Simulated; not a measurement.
# Pb2Dy6, revPBE: a self-consistent calculation at fixed positions

Program: an electronic-structure code (development build), plane waves with its own PAW datasets. The cell is a known structure type with other elements put in, at an estimated volume. It was generated, and needn't be a real material.

## Input

Lengths are in Å, energies in eV and positions fractional. Keys for the starting density, mixing and convergence are left out.

```yaml
crystal:
  lattice:
    - [6.58635721, 0.0, 0.0]
    - [3.2931786, -5.76826496, 0.0]
    - [2.13903034, 0.0, -6.21571304]
  atoms:
    - { symbol: Pb, position: [0.1666, 0.6668, 0.0] }
    - { symbol: Pb, position: [0.8334, 0.3332, 0.0] }
    - { symbol: Dy, position: [0.2309, 0.0, 0.7538] }
    - { symbol: Dy, position: [0.7691, 0.0, 0.2462] }
    - { symbol: Dy, position: [0.928, 0.6508, 0.7579] }
    - { symbol: Dy, position: [0.4212, 0.6508, 0.2421] }
    - { symbol: Dy, position: [0.072, 0.3492, 0.2421] }
    - { symbol: Dy, position: [0.5788, 0.3492, 0.7579] }
kpoints:
  mp_grid: { grid: [4, 3, 3], shift: [0.5, 0.0, 0.0] }
magnetization:
  spin_polarized: false
scf:
  occupations: { method: gaussian, width: 0.2282 }
  lower_state_search: "off"
hamiltonian:
  pseudopotentials: { kind: paw }
  xc: revpbe
basis:
  ecutwfc: 420
```

## Result

- Free energy: -87484.8227 eV per cell, -10935.6028 eV per atom (its zero depends on the PAW datasets)
- Energy extrapolated to zero smearing: -87482.8239 eV per cell
- Valence electrons: 148
- k-points at the start of the run: 18
- Spin: not polarised

Electrons near each atom are the smooth valence density's integral over a sphere (radii in Å: Pb 1.40, Dy 1.40). The spheres may overlap, only waves up to 11 Å⁻¹ are summed, and the values aren't ionic charges.

| Atom | Electrons |
|---|---|
| Pb 1 | 12.92 |
| Pb 2 | 12.92 |
| Dy 3 | 18.09 |
| Dy 4 | 18.09 |
| Dy 5 | 18.12 |
| Dy 6 | 18.12 |
| Dy 7 | 18.12 |
| Dy 8 | 18.12 |

Long-wave Fourier components of the smooth valence density, as its integral over the cell times exp(-iG·r), in electrons:

| h k l | d, Å | Re | Im |
|---|---|---|---|
| 0 0 1 | 6.216 | 28.4 | 0.00 |
| 0 1 0 | 5.768 | -17.5 | 0.00 |
| 1 0 0 | 5.480 | 16.3 | 0.00 |
| 1 1 0 | 5.480 | 16.3 | 0.00 |
| 1 0 1 | 4.858 | 13.7 | 0.00 |
| 1 1 1 | 4.858 | 13.7 | 0.00 |
| 0 1 1 | 4.228 | -11.1 | 0.00 |
| 0 1 -1 | 4.228 | -11.1 | 0.00 |
| 1 1 -1 | 3.628 | 6.77 | 0.00 |
| 1 0 -1 | 3.628 | 6.77 | 0.00 |
| 1 2 0 | 3.272 | -14.2 | 0.00 |
| 1 -1 0 | 3.272 | -14.2 | 0.00 |
| 2 1 1 | 3.238 | 16.9 | 0.00 |
| 1 2 1 | 3.124 | 61.6 | 0.00 |

This state isn't known to be the ground state.
